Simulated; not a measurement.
# S6Pb2Ni2, r2SCAN +U: a self-consistent calculation at fixed positions

Program: an electronic-structure code (development build), plane waves with its own PAW datasets. The cell is a known structure type with other elements put in, at an estimated volume. It was generated, and needn't be a real material.

## Input

Lengths are in Å, energies in eV and positions fractional. Keys for the starting density, mixing and convergence are left out.

```yaml
crystal:
  lattice:
    - [4.48771571, 4.48771571, 0.0]
    - [0.0, 4.48771571, 4.75314674]
    - [4.48771571, 0.0, 4.75314674]
  atoms:
    - { symbol: S, position: [0.4435, 0.5565, 0.0565] }
    - { symbol: S, position: [0.9435, 0.0565, 0.5565] }
    - { symbol: S, position: [0.4435, 0.0565, 0.5565] }
    - { symbol: S, position: [0.9435, 0.5565, 0.0565] }
    - { symbol: S, position: [0.43305, 0.06695, 0.06695] }
    - { symbol: S, position: [0.93305, 0.56695, 0.56695] }
    - { symbol: Pb, position: [0.0, 0.0, 0.0] }
    - { symbol: Pb, position: [0.5, 0.5, 0.5] }
    - { symbol: Ni, position: [0.23595, 0.26405, 0.26405] }
    - { symbol: Ni, position: [0.73595, 0.76405, 0.76405] }
kpoints:
  mp_grid: { grid: [4, 4, 4], shift: [0.0, 0.5, 0.5] }
magnetization:
  spin_polarized: true
scf:
  occupations: { method: fermi_dirac, width: 0.0174 }
hamiltonian:
  pseudopotentials: { kind: paw }
  xc: r2scan
  hubbard:
    projectors: all-electron-ortho-atomic
    sites: [{ species: Ni, l: d, u_eff: 4.26 }]
basis:
  ecutwfc: 500
```

## Result

- Free energy: -40963.0477 eV per cell, -4096.3048 eV per atom (its zero depends on the PAW datasets)
- Energy extrapolated to zero smearing: -40963.0451 eV per cell
- Valence electrons: 100
- k-points at the start of the run: 11
- Spin: collinear
- Total spin moment of the cell: about 1.4 μB

Electrons near each atom are the smooth valence density's integral over a sphere (radii in Å: S 1.32, Pb 1.40, Ni 1.38). The spheres may overlap, only waves up to 11 Å⁻¹ are summed, and the values aren't ionic charges. The spin moments are the program's own, from other spheres that don't overlap.

| Atom | Electrons | Spin moment, μB |
|---|---|---|
| S 1 | 5.33 | -0.03 |
| S 2 | 5.33 | -0.03 |
| S 3 | 5.33 | -0.03 |
| S 4 | 5.33 | -0.03 |
| S 5 | 5.63 | -0.06 |
| S 6 | 5.63 | -0.06 |
| Pb 7 | 11.81 | 0.00 |
| Pb 8 | 11.81 | 0.00 |
| Ni 9 | 18.37 | 0.85 |
| Ni 10 | 18.37 | 0.85 |

Long-wave Fourier components of the smooth valence density, as its integral over the cell times exp(-iG·r), in electrons:

| h k l | d, Å | Re | Im |
|---|---|---|---|
| 0 1 1 | 4.753 | -17.5 | 10.3 |
| 1 0 1 | 4.488 | -19.2 | 0.00 |
| 1 1 0 | 4.488 | -19.2 | 0.00 |
| 1 2 1 | 3.263 | 39.8 | -0.34 |
| 1 0 -1 | 3.263 | 39.8 | 0.34 |
| 1 1 2 | 3.263 | 39.8 | -0.34 |
| 1 -1 0 | 3.263 | 39.8 | 0.34 |
| 2 1 1 | 3.173 | 37.6 | 0.00 |
| 0 1 -1 | 3.173 | 37.6 | 0.00 |
| 0 0 2 | 2.639 | -3.32 | -4.06 |
| 0 2 0 | 2.639 | -3.32 | -4.06 |
| 2 0 0 | 2.639 | -3.32 | 4.06 |
| 2 2 2 | 2.639 | -3.32 | -4.06 |
| 0 2 2 | 2.377 | 34.2 | -17.4 |

This state isn't known to be the ground state.
